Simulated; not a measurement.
# I6Y2, r2SCAN: a self-consistent calculation at fixed positions

Program: an electronic-structure code (development build), plane waves with its own PAW datasets. The cell is a known structure type with other elements put in, then strained and with its atoms displaced. It was generated, and needn't be a real material.

## Input

Lengths are in Å, energies in eV and positions fractional. Keys for the starting density, mixing and convergence are left out.

```yaml
crystal:
  lattice:
    - [4.030685, 6.360641, -0.00658]
    - [4.23595, -6.493731, 0.052312]
    - [-0.031404, 0.026221, -5.732984]
  atoms:
    - { symbol: I, position: [0.828403, 0.166302, 0.73949] }
    - { symbol: I, position: [0.196645, 0.835663, 0.263964] }
    - { symbol: "Y", position: [0.351083, 0.650024, 0.744208] }
    - { symbol: "Y", position: [0.610842, 0.368753, 0.226352] }
    - { symbol: I, position: [0.331996, 0.140651, 0.733958] }
    - { symbol: I, position: [0.704093, 0.898882, 0.261242] }
    - { symbol: I, position: [0.12684, 0.306481, 0.263639] }
    - { symbol: I, position: [0.915446, 0.691213, 0.756111] }
kpoints:
  mp_grid: { grid: [3, 3, 3], shift: [0.5, 0.5, 0.5] }
magnetization:
  spin_polarized: false
scf:
  occupations: { method: fermi_dirac }
  lower_state_search: "off"
hamiltonian:
  pseudopotentials: { kind: paw }
  xc: r2scan
basis:
  ecutwfc: 500
```

## Result

- Free energy: -52892.0276 eV per cell, -6611.5034 eV per atom (its zero depends on the PAW datasets)
- Energy extrapolated to zero smearing: -52892.0212 eV per cell
- Valence electrons: 124
- k-points at the start of the run: 14
- Spin: not polarised

Electrons near each atom are the smooth valence density's integral over a sphere (radii in Å: I 1.40, Y 1.40). The spheres may overlap, only waves up to 11 Å⁻¹ are summed, and the values aren't ionic charges.

| Atom | Electrons |
|---|---|
| I 1 | 15.09 |
| I 2 | 15.09 |
| Y 3 | 8.44 |
| Y 4 | 8.44 |
| I 5 | 15.07 |
| I 6 | 15.05 |
| I 7 | 15.06 |
| I 8 | 15.07 |

Long-wave Fourier components of the smooth valence density, as the integral over the cell of the density times exp(-iG·r), in electrons:

| h k l | d, Å | Re | Im |
|---|---|---|---|
| 0 1 0 | 7.053 | 15.4 | -2.24 |
| 1 0 0 | 6.851 | 12.1 | -4.25 |
| 1 -1 0 | 6.425 | -0.44 | -0.24 |
| 0 0 1 | 5.733 | -4.44 | 0.14 |
| 0 1 -1 | 4.480 | -8.30 | 2.73 |
| 0 1 1 | 4.418 | 2.39 | -1.24 |
| 1 0 -1 | 4.406 | 5.18 | -0.11 |
| 1 0 1 | 4.387 | -6.90 | 5.19 |
| 1 -1 1 | 4.296 | 14.4 | -6.51 |
| 1 -1 -1 | 4.259 | -14.1 | 1.93 |
| 1 1 0 | 4.131 | -5.69 | 7.04 |
| 1 -2 0 | 3.853 | -15.8 | 10.8 |
| 2 -1 0 | 3.754 | -18.2 | 3.69 |
| 0 2 0 | 3.527 | -29.7 | -0.07 |

This state isn't known to be the ground state.
